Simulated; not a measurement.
# S6Tl2As2Sn, r2SCAN: a self-consistent calculation at fixed positions

Program: an electronic-structure code (development build), plane waves with its own PAW datasets. The cell is a crystal's, with a point defect. It was generated, and needn't be a real material.

## Input

Lengths are in Å, energies in eV and positions fractional. Keys for the starting density, mixing and convergence are left out.

```yaml
crystal:
  lattice:
    - [6.692909, -0.104984, 0.050974]
    - [-3.437374, 5.68157, -0.077901]
    - [0.054667, -0.064907, 7.039378]
  atoms:
    - { symbol: S, position: [0.013789, 0.005159, 0.997668] }
    - { symbol: Tl, position: [0.327036, 0.667506, 0.380434] }
    - { symbol: Tl, position: [0.662026, 0.343671, 0.614988] }
    - { symbol: As, position: [0.328655, 0.669025, 0.919689] }
    - { symbol: As, position: [0.675682, 0.332831, 0.063547] }
    - { symbol: S, position: [0.220964, 0.348365, 0.765435] }
    - { symbol: S, position: [0.678038, 0.890239, 0.769738] }
    - { symbol: Sn, position: [0.135642, 0.790618, 0.771345] }
    - { symbol: S, position: [0.808843, 0.672005, 0.224145] }
    - { symbol: S, position: [0.320459, 0.12623, 0.23734] }
    - { symbol: S, position: [0.864521, 0.209116, 0.228603] }
kpoints:
  mp_grid: { grid: [3, 3, 3], shift: [0.0, 0.0, 0.0] }
magnetization:
  spin_polarized: false
scf:
  occupations: { method: fermi_dirac }
  lower_state_search: "off"
hamiltonian:
  pseudopotentials: { kind: paw }
  xc: r2scan
basis:
  ecutwfc: 500
```

## Result

- Free energy: -44117.3963 eV per cell, -4010.6724 eV per atom (its zero depends on the PAW datasets)
- Energy extrapolated to zero smearing: -44117.3465 eV per cell
- Valence electrons: 106
- k-points at the start of the run: 14
- Spin: not polarised

Electrons near each atom are the smooth valence density's integral over a sphere (radii in Å: S 1.32, Tl 1.40, As 1.40, Sn 1.40). The spheres may overlap, only waves up to 11 Å⁻¹ are summed, and the values aren't ionic charges.

| Atom | Electrons |
|---|---|
| S 1 | 5.16 |
| Tl 2 | 11.15 |
| Tl 3 | 11.18 |
| As 4 | 14.72 |
| As 5 | 14.24 |
| S 6 | 5.36 |
| S 7 | 5.24 |
| Sn 8 | 12.56 |
| S 9 | 5.28 |
| S 10 | 5.21 |
| S 11 | 5.32 |

Long-wave Fourier components of the smooth valence density, as the integral over the cell of the density times exp(-iG·r), in electrons:

| h k l | d, Å | Re | Im |
|---|---|---|---|
| 0 0 1 | 7.038 | 17.6 | 8.22 |
| 1 -1 0 | 5.832 | -19.9 | -6.49 |
| 1 0 0 | 5.672 | -8.68 | -6.03 |
| 0 1 0 | 5.626 | -13.2 | 6.95 |
| 1 -1 1 | 4.541 | -0.89 | -4.06 |
| 1 -1 -1 | 4.442 | -1.86 | 2.81 |
| 0 1 -1 | 4.434 | 12.2 | -0.13 |
| 1 0 1 | 4.424 | 11.6 | 2.61 |
| 1 0 -1 | 4.409 | -7.73 | -2.47 |
| 0 1 1 | 4.356 | -9.93 | 1.20 |
| 0 0 2 | 3.519 | -6.61 | 2.93 |
| 2 -1 0 | 3.345 | 26.7 | -1.05 |
| 1 -2 0 | 3.317 | 27.1 | 3.77 |
| 1 1 0 | 3.228 | 37.9 | 3.00 |

This state isn't known to be the ground state.
